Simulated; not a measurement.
# InSiTe3, r2SCAN: a self-consistent calculation at fixed positions

Program: an electronic-structure code (development build), plane waves with its own PAW datasets. The cell matches entry 1540884 of the Crystallography Open Database, at 0.979 times its volume per atom.

## Input

Lengths are in Å, energies in eV and positions fractional. Keys for the starting density, mixing and convergence are left out.

```yaml
crystal:
  lattice:
    - [3.49511, 6.053706, 0.0]
    - [-3.49511, 6.053706, 0.0]
    - [0.0, 0.0, 7.048793]
  atoms:
    - { symbol: In, position: [0.3333, 0.3334, 0.4999] }
    - { symbol: Si, position: [0.0, 0.0, 0.3382] }
    - { symbol: Te, position: [0.0, 0.6601, 0.23403] }
    - { symbol: Te, position: [0.3399, 0.0, 0.23403] }
    - { symbol: Te, position: [0.6601, 0.3399, 0.23403] }
kpoints:
  mp_grid: { grid: [3, 3, 3], shift: [0.0, 0.0, 0.5] }
magnetization:
  spin_polarized: false
scf:
  occupations: { method: fermi_dirac }
  lower_state_search: "off"
hamiltonian:
  pseudopotentials: { kind: paw }
  xc: r2scan
basis:
  ecutwfc: 500
```

## Result

- Free energy: -27233.9580 eV per cell, -5446.7916 eV per atom (its zero depends on the PAW datasets)
- Energy extrapolated to zero smearing: -27233.8765 eV per cell
- Valence electrons: 65
- k-points at the start of the run: 14
- Spin: not polarised

Electrons near each atom are the smooth valence density's integral over a sphere (radii in Å: In 1.40, Si 1.40, Te 1.40). The spheres may overlap, only waves up to 11 Å⁻¹ are summed, and the values aren't ionic charges.

| Atom | Electrons |
|---|---|
| In 1 | 11.32 |
| Si 2 | 3.24 |
| Te 3 | 14.07 |
| Te 4 | 14.07 |
| Te 5 | 14.07 |

Long-wave Fourier components of the smooth valence density, as the integral over the cell of the density times exp(-iG·r), in electrons:

| h k l | d, Å | Re | Im |
|---|---|---|---|
| 0 0 1 | 7.049 | -8.79 | -45.3 |
| 0 1 0 | 6.054 | -3.71 | -9.53 |
| 1 0 0 | 6.054 | -3.70 | -9.53 |
| 1 1 0 | 6.054 | -3.70 | 9.53 |
| 0 1 1 | 4.593 | 3.84 | 7.53 |
| 0 1 -1 | 4.593 | 3.80 | 9.60 |
| 1 0 1 | 4.593 | 3.83 | 7.53 |
| 1 0 -1 | 4.593 | 3.80 | 9.60 |
| 1 1 1 | 4.593 | 3.80 | -9.60 |
| 1 1 -1 | 4.593 | 3.83 | -7.53 |
| 0 0 2 | 3.524 | -23.5 | -4.87 |
| 1 -1 0 | 3.495 | -5.88 | -27.5 |
| 1 2 0 | 3.495 | -5.88 | -27.5 |
| 2 1 0 | 3.495 | -5.88 | 27.5 |

This state isn't known to be the ground state.
